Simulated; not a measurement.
# W2O4, r2SCAN +U with spin-orbit coupling: a self-consistent calculation at fixed positions

Program: an electronic-structure code (development build), plane waves with its own PAW datasets. The cell is a known structure type with other elements put in, at an estimated volume. It was generated, and needn't be a real material.

## Input

Lengths are in Å, energies in eV and positions fractional. Keys for the starting density, mixing and convergence are left out.

```yaml
crystal:
  lattice:
    - [4.62410477, 0.0, 0.0]
    - [0.0, 4.62410477, 0.0]
    - [0.0, 0.0, 3.03966303]
  atoms:
    - { symbol: W, position: [0.0, 0.0, 0.0] }
    - { symbol: W, position: [0.5, 0.5, 0.5] }
    - { symbol: O, position: [0.304, 0.304, 0.0] }
    - { symbol: O, position: [0.696, 0.696, 0.0] }
    - { symbol: O, position: [0.804, 0.196, 0.5] }
    - { symbol: O, position: [0.196, 0.804, 0.5] }
kpoints:
  mp_grid: { grid: [4, 4, 6], shift: [0.0, 0.0, 0.0] }
magnetization:
  noncollinear: true
  spin_orbit: true
scf:
  occupations: { method: fermi_dirac }
hamiltonian:
  pseudopotentials: { kind: paw_fr }
  xc: r2scan
  hubbard:
    projectors: all-electron-ortho-atomic
    sites: [{ species: W, l: d, u_eff: 2.3 }]
basis:
  ecutwfc: 500
```

## Result

- Free energy: -23015.4186 eV per cell, -3835.9031 eV per atom (its zero depends on the PAW datasets)
- Energy extrapolated to zero smearing: -23015.3711 eV per cell
- Valence electrons: 52
- k-points at the start of the run: 24
- Spin: spinor wavefunctions, with every site's spin moment under 0.01 μB

Electrons near each atom are the smooth valence density's integral over a sphere (radii in Å: W 1.40, O 0.95). The spheres may overlap, only waves up to 11 Å⁻¹ are summed, and the values aren't ionic charges.

| Atom | Electrons |
|---|---|
| W 1 | 13.14 |
| W 2 | 13.14 |
| O 3 | 5.91 |
| O 4 | 5.91 |
| O 5 | 5.91 |
| O 6 | 5.91 |

Eigenvalues of the Hubbard occupation matrices (spin and orbital together):

- W 1 5d: 0.25 0.25 0.31 0.31 0.34 0.34 0.47 0.47 0.69 0.69
- W 2 5d: 0.25 0.25 0.31 0.31 0.34 0.34 0.47 0.47 0.69 0.69

Long-wave Fourier components of the smooth valence density, as its integral over the cell times exp(-iG·r), in electrons:

| h k l | d, Å | Re | Im |
|---|---|---|---|
| 1 1 0 | 3.270 | 17.8 | 0.00 |
| 1 -1 0 | 3.270 | 17.8 | 0.00 |
| 0 1 1 | 2.540 | 6.64 | 0.00 |
| 0 1 -1 | 2.540 | 6.64 | 0.00 |
| 1 0 1 | 2.540 | 6.64 | 0.00 |
| 1 0 -1 | 2.540 | 6.64 | 0.00 |
| 0 2 0 | 2.312 | -0.99 | 0.00 |
| 2 0 0 | 2.312 | -0.99 | 0.00 |
| 1 1 1 | 2.226 | -12.3 | 0.00 |
| 1 1 -1 | 2.226 | -12.3 | 0.00 |
| 1 -1 1 | 2.226 | 12.3 | 0.00 |
| 1 -1 -1 | 2.226 | 12.3 | 0.00 |
| 1 2 0 | 2.068 | 7.73 | 0.00 |
| 1 -2 0 | 2.068 | -7.73 | 0.00 |

A later search on this cell and these settings reached a state 217 meV per atom lower, so the state above isn't the ground state.
